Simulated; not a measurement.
# S6CrBi, r2SCAN: a self-consistent calculation at fixed positions

Program: an electronic-structure code (development build), plane waves with its own PAW datasets. The cell is a known structure type with other elements put in, then strained and with its atoms displaced. It was generated, and needn't be a real material.

## Input

Lengths are in Å, energies in eV and positions fractional. Keys for the starting density, mixing and convergence are left out.

```yaml
crystal:
  lattice:
    - [6.195189, -0.000478, -0.003159]
    - [-3.098008, 5.375157, -9.6e-05]
    - [-0.002654, -3.585068, 5.756305]
  atoms:
    - { symbol: S, position: [0.24512, 0.868847, 0.791327] }
    - { symbol: S, position: [0.91046, 0.168449, 0.771056] }
    - { symbol: S, position: [0.612732, 0.544713, 0.774126] }
    - { symbol: S, position: [0.770643, 0.149682, 0.198921] }
    - { symbol: S, position: [0.094669, 0.831498, 0.206772] }
    - { symbol: S, position: [0.371227, 0.451764, 0.225186] }
    - { symbol: Cr, position: [0.00611, 0.002204, 0.984439] }
    - { symbol: Bi, position: [0.505292, 0.007803, 0.509849] }
kpoints:
  mp_grid: { grid: [4, 4, 3], shift: [0.5, 0.5, 0.0] }
magnetization:
  spin_polarized: false
scf:
  occupations: { method: fermi_dirac }
  lower_state_search: "off"
hamiltonian:
  pseudopotentials: { kind: paw }
  xc: r2scan
basis:
  ecutwfc: 500
```

## Result

- Free energy: -21226.0117 eV per cell, -2653.2515 eV per atom (its zero depends on the PAW datasets)
- Energy extrapolated to zero smearing: -21225.8786 eV per cell
- Valence electrons: 65
- k-points at the start of the run: 24
- Spin: not polarised

Electrons near each atom are the smooth valence density's integral over a sphere (radii in Å: S 1.32, Cr 1.40, Bi 1.40). The spheres may overlap, only waves up to 11 Å⁻¹ are summed, and the values aren't ionic charges.

| Atom | Electrons |
|---|---|
| S 1 | 5.19 |
| S 2 | 5.18 |
| S 3 | 5.13 |
| S 4 | 5.08 |
| S 5 | 5.09 |
| S 6 | 5.14 |
| Cr 7 | 13.81 |
| Bi 8 | 12.74 |

Long-wave Fourier components of the smooth valence density, as its integral over the cell times exp(-iG·r), in electrons:

| h k l | d, Å | Re | Im |
|---|---|---|---|
| 0 0 1 | 5.755 | 6.22 | 2.17 |
| 0 1 -1 | 5.133 | 2.98 | -1.70 |
| 1 -1 0 | 5.127 | 1.38 | -0.22 |
| 1 0 0 | 5.124 | 2.11 | -0.55 |
| 0 1 0 | 4.561 | 23.5 | -1.08 |
| 1 0 -1 | 4.561 | 24.8 | -0.90 |
| 1 -1 1 | 4.557 | 22.5 | 0.26 |
| 0 1 -2 | 3.366 | 19.0 | -0.64 |
| 1 -1 -1 | 3.365 | 17.2 | -0.99 |
| 1 0 1 | 3.362 | 17.4 | -0.74 |
| 1 -2 1 | 3.102 | 10.5 | 0.40 |
| 1 1 -1 | 3.102 | 10.2 | -1.50 |
| 2 -1 0 | 3.098 | 8.50 | -0.61 |
| 1 0 -2 | 2.906 | -0.01 | -1.84 |

This state isn't known to be the ground state.
